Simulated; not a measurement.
# C4N2H4, r2SCAN: a self-consistent calculation at fixed positions

Program: an electronic-structure code (development build), plane waves with its own PAW datasets. The system is an isolated atom, molecule or cluster in a periodic box.

## Input

Lengths are in Å, energies in eV and positions fractional. Keys for the starting density, mixing and convergence are left out.

```yaml
crystal:
  lattice:
    - [12.383898, 0.0, 0.0]
    - [0.0, 11.892738, 0.0]
    - [0.0, 0.0, 13.089487]
  atoms:
    - { symbol: C, position: [0.548651669, 0.446955616, 0.416099734] }
    - { symbol: C, position: [0.572204568, 0.559635839, 0.440663135] }
    - { symbol: "N", position: [0.530792382, 0.612543622, 0.527301394] }
    - { symbol: C, position: [0.452367989, 0.55074999, 0.588967805] }
    - { symbol: C, position: [0.431162722, 0.434981553, 0.556789166] }
    - { symbol: "N", position: [0.476487061, 0.387456378, 0.473368822] }
    - { symbol: H, position: [0.588221458, 0.41375321, 0.352031903] }
    - { symbol: H, position: [0.627910612, 0.611953385, 0.401387675] }
    - { symbol: H, position: [0.418533505, 0.58108023, 0.647968097] }
    - { symbol: H, position: [0.372089388, 0.390076572, 0.603644804] }
kpoints:
  mp_grid: { grid: [1, 1, 1], shift: [0.0, 0.0, 0.0] }
magnetization:
  spin_polarized: false
scf:
  occupations: { method: fermi_dirac }
  lower_state_search: "off"
hamiltonian:
  pseudopotentials: { kind: paw }
  xc: r2scan
basis:
  ecutwfc: 500
```

## Result

- Free energy: -1837.7848 eV per cell, -183.7785 eV per atom (its zero depends on the PAW datasets)
- Energy extrapolated to zero smearing: -1837.7848 eV per cell
- Valence electrons: 30
- k-points at the start of the run: 1
- Spin: not polarised

Electrons near each atom are the smooth valence density's integral over a sphere (radii in Å: C 1.06, N 1.02, H 0.66). The spheres may overlap, only waves up to 11 Å⁻¹ are summed, and the values aren't ionic charges.

| Atom | Electrons |
|---|---|
| C 1 | 4.78 |
| C 2 | 4.70 |
| N 3 | 5.17 |
| C 4 | 4.58 |
| C 5 | 4.67 |
| N 6 | 5.39 |
| H 7 | 0.93 |
| H 8 | 0.91 |
| H 9 | 1.07 |
| H 10 | 0.87 |

Long-wave Fourier components of the smooth valence density, as its integral over the cell times exp(-iG·r), in electrons:

| h k l | d, Å | Re | Im |
|---|---|---|---|
| 0 0 1 | 13.089 | -26.4 | 0.09 |
| 1 0 0 | 12.384 | -27.1 | 0.36 |
| 0 1 0 | 11.893 | -24.8 | -0.18 |
| 1 0 1 | 8.996 | 27.3 | -0.45 |
| 1 0 -1 | 8.996 | 20.5 | -0.24 |
| 0 1 1 | 8.802 | 20.4 | 0.09 |
| 0 1 -1 | 8.802 | 23.1 | 0.26 |
| 1 1 0 | 8.578 | 20.4 | -0.10 |
| 1 -1 0 | 8.578 | 24.4 | -0.48 |
| 1 1 1 | 7.175 | -19.2 | 0.13 |
| 1 1 -1 | 7.175 | -16.1 | 0.06 |
| 1 -1 1 | 7.175 | -26.0 | 0.62 |
| 1 -1 -1 | 7.175 | -17.2 | 0.30 |
| 0 0 2 | 6.545 | 17.5 | -0.08 |

This state isn't known to be the ground state.
